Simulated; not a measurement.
# Se2Tl4, a composed functional: a self-consistent calculation at fixed positions

Program: an electronic-structure code (development build), plane waves with its own PAW datasets. The cell is a known structure type with other elements put in, at an estimated volume. It was generated, and needn't be a real material.

## Input

Lengths are in Å, energies in eV and positions fractional. Keys for the starting density, mixing and convergence are left out.

```yaml
crystal:
  lattice:
    - [6.366629, 0.0, 0.0]
    - [-3.183315, 5.513666, 0.0]
    - [0.0, 0.0, 8.316861]
  atoms:
    - { symbol: Se, position: [0.3333, 0.6667, 0.25] }
    - { symbol: Se, position: [0.6666, 0.3333, 0.75] }
    - { symbol: Tl, position: [0.0, 0.0, 0.0] }
    - { symbol: Tl, position: [0.0, 0.0, 0.5] }
    - { symbol: Tl, position: [0.6667, 0.3333, 0.25] }
    - { symbol: Tl, position: [0.3334, 0.6667, 0.75] }
kpoints:
  mp_grid: { grid: [3, 3, 2], shift: [0.0, 0.0, 0.0] }
magnetization:
  spin_polarized: false
scf:
  occupations: { method: fermi_dirac }
  lower_state_search: "off"
hamiltonian:
  pseudopotentials: { kind: paw }
  xc: { exchange: rpbe, correlation: lda }
basis:
  ecutwfc: 420
```

## Result

- Free energy: -57250.0029 eV per cell, -9541.6672 eV per atom (its zero depends on the PAW datasets)
- Energy extrapolated to zero smearing: -57249.9933 eV per cell
- Valence electrons: 84
- k-points at the start of the run: 8
- Spin: not polarised

Electrons near each atom are the smooth valence density's integral over a sphere (radii in Å: Se 1.40, Tl 1.40). The spheres may overlap, only waves up to 11 Å⁻¹ are summed, and the values aren't ionic charges.

| Atom | Electrons |
|---|---|
| Se 1 | 14.78 |
| Se 2 | 14.78 |
| Tl 3 | 11.12 |
| Tl 4 | 11.12 |
| Tl 5 | 11.13 |
| Tl 6 | 11.13 |

Long-wave Fourier components of the smooth valence density, as its integral over the cell times exp(-iG·r), in electrons:

| h k l | d, Å | Re | Im |
|---|---|---|---|
| 0 1 0 | 5.514 | -4.07 | 0.00 |
| 1 0 0 | 5.514 | -4.08 | 0.00 |
| 1 -1 0 | 5.514 | -4.08 | 0.00 |
| 0 1 1 | 4.596 | 6.95 | 0.00 |
| 0 1 -1 | 4.596 | -6.95 | 0.00 |
| 1 0 1 | 4.596 | -6.95 | -0.01 |
| 1 0 -1 | 4.596 | 6.95 | 0.01 |
| 1 -1 1 | 4.596 | 6.95 | 0.01 |
| 1 -1 -1 | 4.596 | -6.95 | -0.01 |
| 0 0 2 | 4.158 | -26.1 | 0.00 |
| 0 1 2 | 3.320 | 34.5 | 0.00 |
| 0 1 -2 | 3.320 | 34.5 | 0.00 |
| 1 0 2 | 3.320 | 34.5 | 0.00 |
| 1 0 -2 | 3.320 | 34.5 | 0.00 |

This state isn't known to be the ground state.
